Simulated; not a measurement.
# Gd4Ag4, r2SCAN: a self-consistent calculation at fixed positions

Program: an electronic-structure code (development build), plane waves with its own PAW datasets. The cell is disordered. It was generated, and needn't be a real material.

## Input

Lengths are in Å, energies in eV and positions fractional. Keys for the starting density, mixing and convergence are left out.

```yaml
crystal:
  lattice:
    - [6.20881, -1.627659, -0.279309]
    - [0.356787, 6.04991, 1.564033]
    - [0.124724, 0.229459, 5.896474]
  atoms:
    - { symbol: Gd, position: [0.881128, 0.300244, 0.499189] }
    - { symbol: Gd, position: [0.504851, 0.006661, 0.894223] }
    - { symbol: Gd, position: [0.418153, 0.319054, 0.234219] }
    - { symbol: Gd, position: [0.568403, 0.593443, 0.668928] }
    - { symbol: Ag, position: [0.981446, 0.55876, 0.964496] }
    - { symbol: Ag, position: [0.230977, 0.698908, 0.303288] }
    - { symbol: Ag, position: [0.128484, 0.928876, 0.589253] }
    - { symbol: Ag, position: [0.841929, 0.816071, 0.217807] }
kpoints:
  mp_grid: { grid: [3, 3, 3], shift: [0.0, 0.5, 0.5] }
magnetization:
  spin_polarized: false
scf:
  occupations: { method: fermi_dirac, width: 0.0733 }
  lower_state_search: standard
hamiltonian:
  pseudopotentials: { kind: paw }
  xc: r2scan
basis:
  ecutwfc: 500
```

## Result

- Free energy: -67767.8351 eV per cell, -8470.9794 eV per atom (its zero depends on the PAW datasets)
- Energy extrapolated to zero smearing: -67767.7388 eV per cell
- Valence electrons: 148
- k-points at the start of the run: 14
- Spin: not polarised

Electrons near each atom are the smooth valence density's integral over a sphere (radii in Å: Gd 1.40, Ag 1.40). The spheres may overlap, only waves up to 11 Å⁻¹ are summed, and the values aren't ionic charges.

| Atom | Electrons |
|---|---|
| Gd 1 | 15.87 |
| Gd 2 | 15.89 |
| Gd 3 | 15.86 |
| Gd 4 | 15.88 |
| Ag 5 | 18.07 |
| Ag 6 | 18.22 |
| Ag 7 | 18.13 |
| Ag 8 | 18.07 |

Long-wave Fourier components of the smooth valence density, as its integral over the cell times exp(-iG·r), in electrons:

| h k l | d, Å | Re | Im |
|---|---|---|---|
| 1 0 0 | 6.292 | 8.67 | -3.21 |
| 0 1 0 | 5.872 | -7.64 | 24.6 |
| 0 0 1 | 5.649 | -9.02 | -12.3 |
| 0 1 1 | 4.824 | 1.30 | 12.8 |
| 1 -1 0 | 4.798 | -10.1 | -21.4 |
| 1 0 1 | 4.260 | -16.1 | -1.43 |
| 1 0 -1 | 4.149 | -0.56 | 14.8 |
| 1 -1 -1 | 4.120 | -13.9 | 4.01 |
| 1 1 0 | 3.920 | 3.09 | 8.35 |
| 1 1 1 | 3.591 | -8.50 | 24.4 |
| 0 1 -1 | 3.588 | -8.35 | -1.52 |
| 1 -1 1 | 3.322 | -11.1 | -11.1 |
| 2 0 0 | 3.146 | 18.7 | 10.0 |
| 2 -1 0 | 3.037 | -27.2 | 5.02 |

This state isn't known to be the ground state.
